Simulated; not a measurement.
# Bi2O4HoBr, PBE +U: a self-consistent calculation at fixed positions

Program: an electronic-structure code (development build), plane waves with its own PAW datasets. The cell is strained, with displaced atoms. It was generated, and needn't be a real material.

## Input

Lengths are in Å, energies in eV and positions fractional. Keys for the starting density, mixing and convergence are left out.

```yaml
crystal:
  lattice:
    - [3.892155, -0.05637, -0.050555]
    - [-0.05637, 3.870682, -0.06776]
    - [-0.119567, -0.160258, 9.033692]
  atoms:
    - { symbol: Bi, position: [0.514233, 0.519254, 0.731161] }
    - { symbol: Bi, position: [0.500061, 0.501909, 0.2781] }
    - { symbol: O, position: [0.477164, 0.017193, 0.841487] }
    - { symbol: O, position: [0.000273, 0.494809, 0.846625] }
    - { symbol: O, position: [0.497652, 0.00093, 0.149535] }
    - { symbol: O, position: [0.992239, 0.520673, 0.15134] }
    - { symbol: Ho, position: [0.000342, 0.009877, 0.992584] }
    - { symbol: Br, position: [0.02438, 0.973295, 0.49807] }
kpoints:
  mp_grid: { grid: [5, 5, 2], shift: [0.0, 0.5, 0.0] }
magnetization:
  spin_polarized: true
scf:
  occupations: { method: fermi_dirac }
hamiltonian:
  pseudopotentials: { kind: paw }
  xc: pbe
  hubbard:
    projectors: all-electron-ortho-atomic
    sites:
      - { species: Ho, l: f, u_eff: 7.02 }
      - { species: O, l: p, u_eff: 0.0 }
    v: [{ species: [Ho, O], l: [f, p], v: 0.3, r_cut: 2.798 }]
basis:
  ecutwfc: 420
```

## Result

- Free energy: -41170.0295 eV per cell, -5146.2537 eV per atom (its zero depends on the PAW datasets)
- Energy extrapolated to zero smearing: -41170.0295 eV per cell
- Valence electrons: 82
- k-points at the start of the run: 26
- Spin: collinear
- Total spin moment of the cell: about 4.0 μB

Electrons near each atom are the smooth valence density's integral over a sphere (radii in Å: Bi 1.40, O 0.95, Ho 1.40, Br 1.40). The spheres may overlap, only waves up to 11 Å⁻¹ are summed, and the values aren't ionic charges. The spin moments are the program's own, from other spheres that don't overlap.

| Atom | Electrons | Spin moment, μB |
|---|---|---|
| Bi 1 | 12.83 | 0.00 |
| Bi 2 | 12.71 | 0.00 |
| O 3 | 5.74 | 0.00 |
| O 4 | 5.73 | 0.00 |
| O 5 | 5.68 | 0.00 |
| O 6 | 5.68 | 0.00 |
| Ho 7 | 18.82 | 3.95 |
| Br 8 | 6.09 | 0.00 |

Long-wave Fourier components of the smooth valence density, as its integral over the cell times exp(-iG·r), in electrons:

| h k l | d, Å | Re | Im |
|---|---|---|---|
| 0 0 1 | 9.027 | 22.6 | 1.15 |
| 0 0 2 | 4.513 | -6.69 | 2.54 |
| 1 0 0 | 3.890 | 0.31 | -0.38 |
| 0 1 0 | 3.868 | 0.27 | 0.94 |
| 1 0 -1 | 3.608 | 14.2 | -0.36 |
| 0 1 -1 | 3.602 | 13.8 | -2.46 |
| 1 0 1 | 3.538 | 14.0 | 0.68 |
| 0 1 1 | 3.510 | 14.0 | -1.03 |
| 0 0 3 | 3.009 | -0.34 | 0.25 |
| 0 1 -2 | 2.990 | 29.5 | -1.51 |
| 1 0 -2 | 2.987 | 30.3 | -1.55 |
| 1 0 2 | 2.908 | 31.3 | -0.24 |
| 0 1 2 | 2.886 | 31.1 | -1.01 |
| 1 -1 0 | 2.784 | 12.4 | -1.50 |

This state isn't known to be the ground state. An open f shell has many self-consistent states, and a run often ends in a higher one.
